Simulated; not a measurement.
# O7SrNb2Li2, r2SCAN: a self-consistent calculation at fixed positions

Program: an electronic-structure code (development build), plane waves with its own PAW datasets. The cell is disordered. It was generated, and needn't be a real material.

## Input

Lengths are in Å, energies in eV and positions fractional. Keys for the starting density, mixing and convergence are left out.

```yaml
crystal:
  lattice:
    - [4.721564, 0.814126, 0.409161]
    - [0.634052, 5.423459, 1.020494]
    - [0.436934, 0.310214, 6.126144]
  atoms:
    - { symbol: O, position: [0.08202, 0.451228, 0.606917] }
    - { symbol: O, position: [0.58107, 0.220037, 0.928127] }
    - { symbol: Sr, position: [0.307534, 0.980418, 0.77787] }
    - { symbol: O, position: [0.808188, 0.010069, 0.729486] }
    - { symbol: Nb, position: [0.61209, 0.439158, 0.559349] }
    - { symbol: Nb, position: [0.906062, 0.271861, 0.132108] }
    - { symbol: Li, position: [0.367621, 0.267518, 0.293688] }
    - { symbol: Li, position: [0.120934, 0.816655, 0.422424] }
    - { symbol: O, position: [0.810337, 0.706542, 0.678002] }
    - { symbol: O, position: [0.78451, 0.742895, 0.944213] }
    - { symbol: O, position: [0.545442, 0.870466, 0.375317] }
    - { symbol: O, position: [0.789039, 0.671788, 0.224542] }
kpoints:
  mp_grid: { grid: [4, 4, 3], shift: [0.0, 0.5, 0.0] }
magnetization:
  spin_polarized: false
scf:
  occupations: { method: fermi_dirac, width: 0.0827 }
  lower_state_search: "off"
hamiltonian:
  pseudopotentials: { kind: paw }
  xc: r2scan
basis:
  ecutwfc: 500
```

## Result

- Free energy: -17055.3949 eV per cell, -1421.2829 eV per atom (its zero depends on the PAW datasets)
- Energy extrapolated to zero smearing: -17055.3077 eV per cell
- Valence electrons: 84
- k-points at the start of the run: 24
- Spin: not polarised

Electrons near each atom are the smooth valence density's integral over a sphere (radii in Å: O 0.95, Sr 1.40, Nb 1.40, Li 1.40). The spheres may overlap, only waves up to 11 Å⁻¹ are summed, and the values aren't ionic charges.

| Atom | Electrons |
|---|---|
| O 1 | 5.57 |
| O 2 | 5.55 |
| Sr 3 | 8.20 |
| O 4 | 5.60 |
| Nb 5 | 11.09 |
| Nb 6 | 11.10 |
| Li 7 | 3.05 |
| Li 8 | 3.05 |
| O 9 | 5.58 |
| O 10 | 5.52 |
| O 11 | 5.55 |
| O 12 | 5.55 |

Long-wave Fourier components of the smooth valence density, as the integral over the cell of the density times exp(-iG·r), in electrons:

| h k l | d, Å | Re | Im |
|---|---|---|---|
| 0 0 1 | 5.939 | -4.70 | 8.97 |
| 0 1 0 | 5.199 | -1.93 | -1.25 |
| 1 0 0 | 4.575 | -0.68 | 23.3 |
| 0 1 1 | 4.380 | 5.93 | -1.43 |
| 1 1 0 | 4.000 | -9.35 | -6.02 |
| 1 0 1 | 3.813 | 6.04 | 2.62 |
| 1 1 1 | 3.772 | -9.63 | 0.88 |
| 0 1 -1 | 3.568 | 10.1 | -10.3 |
| 1 0 -1 | 3.461 | 4.31 | 6.09 |
| 1 -1 0 | 3.056 | 1.43 | -6.86 |
| 1 1 -1 | 2.996 | 6.19 | -0.02 |
| 0 0 2 | 2.970 | -4.39 | -6.34 |
| 0 1 2 | 2.841 | -17.5 | 9.97 |
| 1 -1 -1 | 2.779 | -6.75 | -1.96 |

This state isn't known to be the ground state.
